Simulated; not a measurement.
# BeK4As2, r2SCAN with spin-orbit coupling: a self-consistent calculation at fixed positions

Program: an electronic-structure code (development build), plane waves with its own PAW datasets. The cell matches entry 8104384 of the Crystallography Open Database, at 0.986 times its volume per atom.

## Input

Lengths are in Å, energies in eV and positions fractional. Keys for the starting density, mixing and convergence are left out.

```yaml
crystal:
  lattice:
    - [2.826767, 4.896103, 0.0]
    - [-2.826767, 4.896103, 0.0]
    - [0.0, -3.264066, 8.558873]
  atoms:
    - { symbol: Be, position: [0.0, 0.0, 0.0] }
    - { symbol: K, position: [0.37615, 0.37615, 0.12845] }
    - { symbol: K, position: [0.62385, 0.62385, 0.87155] }
    - { symbol: As, position: [0.07985, 0.07985, 0.23955] }
    - { symbol: As, position: [0.92015, 0.92015, 0.76045] }
    - { symbol: K, position: [0.20833, 0.20833, 0.62499] }
    - { symbol: K, position: [0.79167, 0.79167, 0.37501] }
kpoints:
  mp_grid: { grid: [4, 4, 2], shift: [0.0, 0.0, 0.0] }
magnetization:
  noncollinear: true
  spin_orbit: true
scf:
  occupations: { method: fermi_dirac }
hamiltonian:
  pseudopotentials: { kind: paw_fr }
  xc: r2scan
basis:
  ecutwfc: 500
```

## Result

- Free energy: -15988.3287 eV per cell, -2284.0470 eV per atom (its zero depends on the PAW datasets)
- Energy extrapolated to zero smearing: -15988.3284 eV per cell
- Valence electrons: 68
- k-points at the start of the run: 14
- Spin: spinor wavefunctions, with every site's spin moment under 0.01 μB

Electrons near each atom are the smooth valence density's integral over a sphere (radii in Å: Be 1.31, K 1.40, As 1.40). The spheres may overlap, only waves up to 11 Å⁻¹ are summed, and the values aren't ionic charges.

| Atom | Electrons |
|---|---|
| Be 1 | 2.12 |
| K 2 | 7.84 |
| K 3 | 7.84 |
| As 4 | 14.14 |
| As 5 | 14.14 |
| K 6 | 7.84 |
| K 7 | 7.84 |

Long-wave Fourier components of the smooth valence density, as its integral over the cell times exp(-iG·r), in electrons:

| h k l | d, Å | Re | Im |
|---|---|---|---|
| 0 0 1 | 8.559 | 3.37 | 0.00 |
| 0 1 0 | 4.809 | 17.7 | 0.00 |
| 1 1 -1 | 4.809 | 17.7 | 0.00 |
| 1 0 0 | 4.809 | 17.7 | 0.00 |
| 0 1 -1 | 4.575 | 3.40 | 0.00 |
| 1 1 0 | 4.575 | 3.40 | 0.00 |
| 1 0 -1 | 4.575 | 3.40 | 0.00 |
| 0 0 2 | 4.279 | -24.2 | 0.00 |
| 0 1 1 | 3.893 | -15.2 | 0.00 |
| 1 1 -2 | 3.893 | -15.2 | 0.00 |
| 1 0 1 | 3.893 | -15.2 | 0.00 |
| 1 1 1 | 3.544 | 2.25 | 0.00 |
| 0 1 -2 | 3.544 | 2.25 | 0.00 |
| 1 0 -2 | 3.544 | 2.25 | 0.00 |

This state isn't known to be the ground state.
